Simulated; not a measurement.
# GeLa, r2SCAN: a self-consistent calculation at fixed positions

Program: an electronic-structure code (development build), plane waves with its own PAW datasets. The cell is a known structure type with other elements put in, then strained and with its atoms displaced. It was generated, and needn't be a real material.

## Input

Lengths are in Å, energies in eV and positions fractional. Keys for the starting density, mixing and convergence are left out.

```yaml
crystal:
  lattice:
    - [-0.031827, 3.024938, 3.062888]
    - [3.079493, 0.017923, 3.013138]
    - [3.095356, 2.991051, 0.002059]
  atoms:
    - { symbol: Ge, position: [0.512851, 0.552313, 0.488383] }
    - { symbol: La, position: [0.087904, 0.915172, 0.052334] }
kpoints:
  mp_grid: { grid: [5, 5, 5], shift: [0.5, 0.0, 0.0] }
magnetization:
  spin_polarized: false
scf:
  occupations: { method: fermi_dirac, width: 0.0283 }
  lower_state_search: "off"
hamiltonian:
  pseudopotentials: { kind: paw }
  xc: r2scan
basis:
  ecutwfc: 500
```

## Result

- Free energy: -10568.3464 eV per cell, -5284.1732 eV per atom (its zero depends on the PAW datasets)
- Energy extrapolated to zero smearing: -10568.3434 eV per cell
- Valence electrons: 25
- k-points at the start of the run: 63
- Spin: not polarised

Electrons near each atom are the smooth valence density's integral over a sphere (radii in Å: Ge 1.40, La 1.40). The spheres may overlap, only waves up to 11 Å⁻¹ are summed, and the values aren't ionic charges.

| Atom | Electrons |
|---|---|
| Ge 1 | 13.12 |
| La 2 | 8.28 |

Long-wave Fourier components of the smooth valence density, as its integral over the cell times exp(-iG·r), in electrons:

| h k l | d, Å | Re | Im |
|---|---|---|---|
| 1 0 0 | 3.561 | -6.25 | -1.87 |
| 1 1 1 | 3.513 | -5.26 | 1.75 |
| 0 0 1 | 3.508 | -5.78 | -2.43 |
| 0 1 0 | 3.484 | -5.68 | 6.01 |
| 0 1 1 | 3.103 | 13.7 | -1.69 |
| 1 1 0 | 3.036 | 13.0 | -3.99 |
| 1 0 1 | 2.999 | 12.3 | -3.01 |
| 1 0 -1 | 2.187 | 9.55 | -1.62 |
| 1 -1 0 | 2.162 | 8.32 | 0.26 |
| 1 2 1 | 2.154 | 7.86 | -4.38 |
| 2 1 1 | 2.152 | 8.14 | -4.54 |
| 1 1 2 | 2.151 | 8.83 | -3.13 |
| 0 1 -1 | 2.116 | 8.09 | -1.66 |
| 1 -1 -1 | 1.875 | -5.95 | -1.95 |

This state isn't known to be the ground state.
